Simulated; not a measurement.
# Cs2BiAgCl6, PBE: a self-consistent calculation at fixed positions

Program: an electronic-structure code (development build), plane waves with its own PAW datasets. The cell is a known structure type with other elements put in, then strained and with its atoms displaced. It was generated, and needn't be a real material.

## Input

Lengths are in Å, energies in eV and positions fractional. Keys for the starting density, mixing and convergence are left out.

```yaml
crystal:
  lattice:
    - [-0.000126, 5.38887, 5.389937]
    - [5.38702, -0.001029, 5.390839]
    - [5.384662, 5.387415, 0.001329]
  atoms:
    - { symbol: Cs, position: [0.285659, 0.233344, 0.225456] }
    - { symbol: Cs, position: [0.74517, 0.74631, 0.757255] }
    - { symbol: Bi, position: [0.990141, 0.997613, 0.992779] }
    - { symbol: Ag, position: [0.512951, 0.482852, 0.524493] }
    - { symbol: Cl, position: [0.793122, 0.243394, 0.232011] }
    - { symbol: Cl, position: [0.271316, 0.757621, 0.223998] }
    - { symbol: Cl, position: [0.258464, 0.746391, 0.756709] }
    - { symbol: Cl, position: [0.722533, 0.277771, 0.744107] }
    - { symbol: Cl, position: [0.219151, 0.249638, 0.768036] }
    - { symbol: Cl, position: [0.756757, 0.754916, 0.221709] }
kpoints:
  mp_grid: { grid: [3, 3, 3], shift: [0.0, 0.0, 0.0] }
magnetization:
  spin_polarized: false
scf:
  occupations: { method: fermi_dirac }
  lower_state_search: "off"
hamiltonian:
  pseudopotentials: { kind: paw }
  xc: pbe
basis:
  ecutwfc: 420
```

## Result

- Free energy: -37818.5694 eV per cell, -3781.8569 eV per atom (its zero depends on the PAW datasets)
- Energy extrapolated to zero smearing: -37818.5694 eV per cell
- Valence electrons: 94
- k-points at the start of the run: 14
- Spin: not polarised

Electrons near each atom are the smooth valence density's integral over a sphere (radii in Å: Cs 1.40, Bi 1.40, Ag 1.40, Cl 1.28). The spheres may overlap, only waves up to 11 Å⁻¹ are summed, and the values aren't ionic charges.

| Atom | Electrons |
|---|---|
| Cs 1 | 6.68 |
| Cs 2 | 6.68 |
| Bi 3 | 12.66 |
| Ag 4 | 17.96 |
| Cl 5 | 6.22 |
| Cl 6 | 6.18 |
| Cl 7 | 6.23 |
| Cl 8 | 6.29 |
| Cl 9 | 6.23 |
| Cl 10 | 6.24 |

Long-wave Fourier components of the smooth valence density, as the integral over the cell of the density times exp(-iG·r), in electrons:

| h k l | d, Å | Re | Im |
|---|---|---|---|
| 0 1 0 | 6.223 | -4.46 | -1.53 |
| 1 0 0 | 6.222 | -5.42 | 2.12 |
| 1 1 1 | 6.222 | -5.51 | 3.61 |
| 0 0 1 | 6.220 | 0.34 | 3.39 |
| 1 1 0 | 5.390 | 27.3 | -1.51 |
| 1 0 1 | 5.389 | 26.9 | -3.65 |
| 0 1 1 | 5.386 | 27.4 | -2.18 |
| 2 1 1 | 3.811 | 23.0 | -6.06 |
| 0 1 -1 | 3.811 | 23.4 | 5.92 |
| 1 2 1 | 3.811 | 23.4 | 0.68 |
| 1 -1 0 | 3.810 | 23.5 | -2.25 |
| 1 0 -1 | 3.809 | 23.7 | 0.60 |
| 1 1 2 | 3.808 | 22.7 | -1.08 |
| 1 2 0 | 3.250 | -6.17 | -1.04 |

This state isn't known to be the ground state.
